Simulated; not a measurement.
# CH3Br, r2SCAN: a self-consistent calculation at fixed positions

Program: an electronic-structure code (development build), plane waves with its own PAW datasets. The system is an isolated atom, molecule or cluster in a periodic box.

## Input

Lengths are in Å, energies in eV and positions fractional. Keys for the starting density, mixing and convergence are left out.

```yaml
crystal:
  lattice:
    - [12.108843, 0.0, 0.0]
    - [0.0, 12.802059, 0.0]
    - [0.0, 0.0, 12.434244]
  atoms:
    - { symbol: C, position: [0.50035042, 0.507454801, 0.466449438] }
    - { symbol: H, position: [0.49504386, 0.590586301, 0.523332408] }
    - { symbol: H, position: [0.567147878, 0.537875163, 0.421524473] }
    - { symbol: Br, position: [0.551209884, 0.409413699, 0.578475527] }
    - { symbol: H, position: [0.432852122, 0.504274986, 0.442101938] }
kpoints:
  mp_grid: { grid: [1, 1, 1], shift: [0.0, 0.0, 0.0] }
magnetization:
  spin_polarized: false
scf:
  occupations: { method: fixed }
  lower_state_search: "off"
hamiltonian:
  pseudopotentials: { kind: paw }
  xc: r2scan
basis:
  ecutwfc: 500
```

## Result

- Free energy: -3091.0112 eV per cell, -618.2022 eV per atom (its zero depends on the PAW datasets)
- Valence electrons: 14
- k-points at the start of the run: 1
- Spin: not polarised

Electrons near each atom are the smooth valence density's integral over a sphere (radii in Å: C 1.06, H 0.66, Br 1.40). The spheres may overlap, only waves up to 11 Å⁻¹ are summed, and the values aren't ionic charges.

| Atom | Electrons |
|---|---|
| C 1 | 4.48 |
| H 2 | 0.70 |
| H 3 | 0.91 |
| Br 4 | 6.15 |
| H 5 | 1.20 |

Long-wave Fourier components of the smooth valence density, as its integral over the cell times exp(-iG·r), in electrons:

| h k l | d, Å | Re | Im |
|---|---|---|---|
| 0 1 0 | 12.802 | -12.2 | -2.74 |
| 0 0 1 | 12.434 | -12.4 | 1.77 |
| 1 0 0 | 12.109 | -12.9 | 2.11 |
| 0 1 1 | 8.919 | 12.5 | 1.03 |
| 0 1 -1 | 8.919 | 9.13 | 3.39 |
| 1 1 0 | 8.797 | 12.3 | 0.71 |
| 1 -1 0 | 8.797 | 10.2 | -4.08 |
| 1 0 1 | 8.675 | 10.5 | -3.28 |
| 1 0 -1 | 8.675 | 12.3 | -0.22 |
| 1 1 1 | 7.181 | -11.7 | 0.97 |
| 1 1 -1 | 7.181 | -10.1 | -2.03 |
| 1 -1 1 | 7.181 | -6.91 | 3.82 |
| 1 -1 -1 | 7.181 | -11.4 | 2.81 |
| 0 2 0 | 6.401 | 7.98 | 3.72 |

This state isn't known to be the ground state.
